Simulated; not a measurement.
# I2O4Sr2Bi2, r2SCAN: a self-consistent calculation at fixed positions

Program: an electronic-structure code (development build), plane waves with its own PAW datasets. The cell is strained, with displaced atoms. It was generated, and needn't be a real material.

## Input

Lengths are in Å, energies in eV and positions fractional. Keys for the starting density, mixing and convergence are left out.

```yaml
crystal:
  lattice:
    - [5.912736, -0.028995, 0.0877]
    - [2.989782, -6.598749, 0.063472]
    - [-0.085669, 0.016633, -5.715804]
  atoms:
    - { symbol: I, position: [0.702656, 0.550487, 0.771234] }
    - { symbol: I, position: [0.167466, 0.512982, 0.167745] }
    - { symbol: O, position: [0.27209, 0.02095, 0.0022] }
    - { symbol: O, position: [0.722737, 0.005726, 0.51811] }
    - { symbol: O, position: [0.795249, 0.013111, 0.057788] }
    - { symbol: O, position: [0.213584, 0.991645, 0.538633] }
    - { symbol: Sr, position: [0.44814, 0.196619, 0.798182] }
    - { symbol: Sr, position: [0.59387, 0.850465, 0.28071] }
    - { symbol: Bi, position: [0.094287, 0.82086, 0.758017] }
    - { symbol: Bi, position: [0.924962, 0.144924, 0.279172] }
kpoints:
  mp_grid: { grid: [4, 3, 3], shift: [0.5, 0.5, 0.0] }
magnetization:
  spin_polarized: false
scf:
  occupations: { method: fermi_dirac, width: 0.1162 }
  lower_state_search: "off"
hamiltonian:
  pseudopotentials: { kind: paw }
  xc: r2scan
basis:
  ecutwfc: 500
```

## Result

- Free energy: -49269.0799 eV per cell, -4926.9080 eV per atom (its zero depends on the PAW datasets)
- Energy extrapolated to zero smearing: -49269.0799 eV per cell
- Valence electrons: 108
- k-points at the start of the run: 18
- Spin: not polarised

Electrons near each atom are the smooth valence density's integral over a sphere (radii in Å: I 1.40, O 0.95, Sr 1.40, Bi 1.40). The spheres may overlap, only waves up to 11 Å⁻¹ are summed, and the values aren't ionic charges.

| Atom | Electrons |
|---|---|
| I 1 | 15.18 |
| I 2 | 15.22 |
| O 3 | 5.64 |
| O 4 | 5.75 |
| O 5 | 5.83 |
| O 6 | 5.72 |
| Sr 7 | 8.19 |
| Sr 8 | 8.34 |
| Bi 9 | 12.63 |
| Bi 10 | 13.02 |

Long-wave Fourier components of the smooth valence density, as its integral over the cell times exp(-iG·r), in electrons:

| h k l | d, Å | Re | Im |
|---|---|---|---|
| 0 1 0 | 6.584 | 14.4 | 5.09 |
| 0 0 1 | 5.714 | 8.19 | 1.58 |
| 1 1 0 | 5.412 | 4.11 | 2.84 |
| 1 0 0 | 5.372 | 10.9 | 1.71 |
| 0 1 -1 | 4.327 | 0.57 | 3.57 |
| 0 1 1 | 4.303 | -19.1 | -5.54 |
| 1 1 -1 | 3.989 | -12.7 | 0.27 |
| 1 0 -1 | 3.963 | 4.59 | 3.38 |
| 1 1 1 | 3.873 | 4.20 | 11.5 |
| 1 0 1 | 3.867 | -2.62 | -17.0 |
| 1 2 0 | 3.541 | 11.5 | -0.40 |
| 1 -1 0 | 3.507 | 0.84 | 0.04 |
| 0 2 0 | 3.292 | 25.3 | -10.1 |
| 1 2 -1 | 3.040 | 41.9 | -1.55 |

This state isn't known to be the ground state.
